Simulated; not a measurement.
# RhBi2O4Mn, RPBE +U: a self-consistent calculation at fixed positions

Program: an electronic-structure code (development build), plane waves with its own PAW datasets. The cell is a known structure type with other elements put in, then strained and with its atoms displaced. It was generated, and needn't be a real material.

## Input

Lengths are in Å, energies in eV and positions fractional. Keys for the starting density, mixing and convergence are left out.

```yaml
crystal:
  lattice:
    - [3.629957, 0.054919, -0.041274]
    - [0.054919, 3.473548, 0.020531]
    - [-0.096882, 0.048192, 8.506382]
  atoms:
    - { symbol: Rh, position: [0.990266, 0.011622, 0.981122] }
    - { symbol: Bi, position: [0.497243, 0.532326, 0.747412] }
    - { symbol: Bi, position: [0.518211, 0.514329, 0.266753] }
    - { symbol: O, position: [0.489121, 0.983145, 0.837633] }
    - { symbol: O, position: [0.015667, 0.517284, 0.837436] }
    - { symbol: O, position: [0.461447, 0.989937, 0.158903] }
    - { symbol: O, position: [0.035048, 0.487394, 0.154048] }
    - { symbol: Mn, position: [0.008155, 0.974364, 0.496221] }
kpoints:
  mp_grid: { grid: [5, 5, 2], shift: [0.0, 0.5, 0.0] }
magnetization:
  spin_polarized: true
scf:
  occupations: { method: fermi_dirac, width: 0.0857 }
hamiltonian:
  pseudopotentials: { kind: paw }
  xc: rpbe
  hubbard:
    projectors: all-electron-ortho-atomic
    sites:
      - { species: Mn, l: d, u: 2.74, j: 0.43 }
      - { species: Rh, l: d, u: 2.0, j: 0.94 }
    double_counting: amf
basis:
  ecutwfc: 420
```

## Result

- Free energy: -37401.1613 eV per cell, -4675.1452 eV per atom (its zero depends on the PAW datasets)
- Energy extrapolated to zero smearing: -37401.1381 eV per cell
- Valence electrons: 86
- k-points at the start of the run: 26
- Spin: collinear
- Total spin moment of the cell: about -0.7 μB

Electrons near each atom are the smooth valence density's integral over a sphere (radii in Å: Rh 1.40, Bi 1.40, O 0.95, Mn 1.40). The spheres may overlap, only waves up to 11 Å⁻¹ are summed, and the values aren't ionic charges. The spin moments are the program's own, from other spheres that don't overlap.

| Atom | Electrons | Spin moment, μB |
|---|---|---|
| Rh 1 | 16.19 | -0.60 |
| Bi 2 | 14.01 | 0.00 |
| Bi 3 | 13.52 | 0.00 |
| O 4 | 6.07 | -0.04 |
| O 5 | 5.94 | -0.04 |
| O 6 | 5.88 | -0.04 |
| O 7 | 5.81 | -0.02 |
| Mn 8 | 13.93 | 0.14 |

Long-wave Fourier components of the smooth valence density, as its integral over the cell times exp(-iG·r), in electrons:

| h k l | d, Å | Re | Im |
|---|---|---|---|
| 0 0 1 | 8.504 | 12.4 | 1.82 |
| 0 0 2 | 4.252 | -4.29 | 5.13 |
| 1 0 0 | 3.628 | 4.96 | -1.99 |
| 0 1 0 | 3.472 | 5.11 | 4.49 |
| 1 0 -1 | 3.365 | 1.88 | -1.50 |
| 1 0 1 | 3.310 | 1.68 | 0.56 |
| 0 1 1 | 3.228 | -0.05 | -1.11 |
| 0 1 -1 | 3.201 | 3.31 | -3.23 |
| 0 0 3 | 2.835 | -14.8 | 1.49 |
| 1 0 -2 | 2.792 | 35.7 | -0.98 |
| 1 0 2 | 2.729 | 32.0 | 1.87 |
| 0 1 2 | 2.705 | 31.6 | 0.13 |
| 0 1 -2 | 2.674 | 32.9 | -3.08 |
| 1 1 0 | 2.548 | 15.5 | -2.10 |

This state isn't known to be the ground state.
